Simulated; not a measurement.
# NiKBr2F8, r2SCAN: a self-consistent calculation at fixed positions

Program: an electronic-structure code (development build), plane waves with its own PAW datasets. The cell is a crystal's, with a point defect. It was generated, and needn't be a real material.

## Input

Lengths are in Å, energies in eV and positions fractional. Keys for the starting density, mixing and convergence are left out.

```yaml
crystal:
  lattice:
    - [-0.02069, 6.017057, 0.06997]
    - [5.940761, -0.02069, 0.057319]
    - [2.908496, 2.935268, -5.434371]
  atoms:
    - { symbol: Ni, position: [0.969032, 0.968393, 0.019001] }
    - { symbol: K, position: [0.503803, 0.515912, 0.992688] }
    - { symbol: Br, position: [0.751233, 0.265726, 0.479307] }
    - { symbol: Br, position: [0.274027, 0.756943, 0.484617] }
    - { symbol: F, position: [0.831838, 0.32712, 0.677219] }
    - { symbol: F, position: [0.287093, 0.488339, 0.708445] }
    - { symbol: F, position: [0.496754, 0.956343, 0.715233] }
    - { symbol: F, position: [0.998623, 0.794893, 0.693829] }
    - { symbol: F, position: [0.690455, 0.460182, 0.310216] }
    - { symbol: F, position: [0.220759, 0.687937, 0.322997] }
    - { symbol: F, position: [0.024383, 0.18488, 0.253988] }
    - { symbol: F, position: [0.489522, 0.984416, 0.27217] }
kpoints:
  mp_grid: { grid: [4, 4, 4], shift: [0.5, 0.0, 0.0] }
magnetization:
  spin_polarized: false
scf:
  occupations: { method: fermi_dirac }
  lower_state_search: "off"
hamiltonian:
  pseudopotentials: { kind: paw }
  xc: r2scan
basis:
  ecutwfc: 500
```

## Result

- Free energy: -19422.3858 eV per cell, -1618.5322 eV per atom (its zero depends on the PAW datasets)
- Energy extrapolated to zero smearing: -19422.1958 eV per cell
- Valence electrons: 97
- k-points at the start of the run: 32
- Spin: not polarised

Electrons near each atom are the smooth valence density's integral over a sphere (radii in Å: Ni 1.38, K 1.40, Br 1.40, F 0.96). The spheres may overlap, only waves up to 11 Å⁻¹ are summed, and the values aren't ionic charges.

| Atom | Electrons |
|---|---|
| Ni 1 | 16.84 |
| K 2 | 7.83 |
| Br 3 | 9.04 |
| Br 4 | 10.62 |
| F 5 | 6.76 |
| F 6 | 6.82 |
| F 7 | 6.74 |
| F 8 | 6.79 |
| F 9 | 7.08 |
| F 10 | 7.02 |
| F 11 | 6.71 |
| F 12 | 6.98 |

Long-wave Fourier components of the smooth valence density, as its integral over the cell times exp(-iG·r), in electrons:

| h k l | d, Å | Re | Im |
|---|---|---|---|
| 0 0 1 | 5.496 | -1.03 | -2.56 |
| 1 0 0 | 5.329 | 8.67 | 0.94 |
| 0 1 0 | 5.268 | 7.64 | 4.54 |
| 1 0 1 | 5.226 | 8.76 | 2.76 |
| 0 1 1 | 5.184 | 9.03 | -2.22 |
| 1 -1 0 | 4.242 | -2.86 | 2.94 |
| 1 1 1 | 4.211 | -4.44 | -0.02 |
| 1 1 0 | 3.392 | 28.8 | 0.38 |
| 1 -1 -1 | 3.362 | 32.2 | 3.20 |
| 1 -1 1 | 3.354 | 30.7 | 0.41 |
| 1 1 2 | 3.296 | 28.6 | 8.62 |
| 1 0 -1 | 3.162 | 8.06 | 2.70 |
| 0 1 -1 | 3.146 | 14.2 | 5.38 |
| 1 0 2 | 3.098 | 11.0 | -2.85 |

This state isn't known to be the ground state.
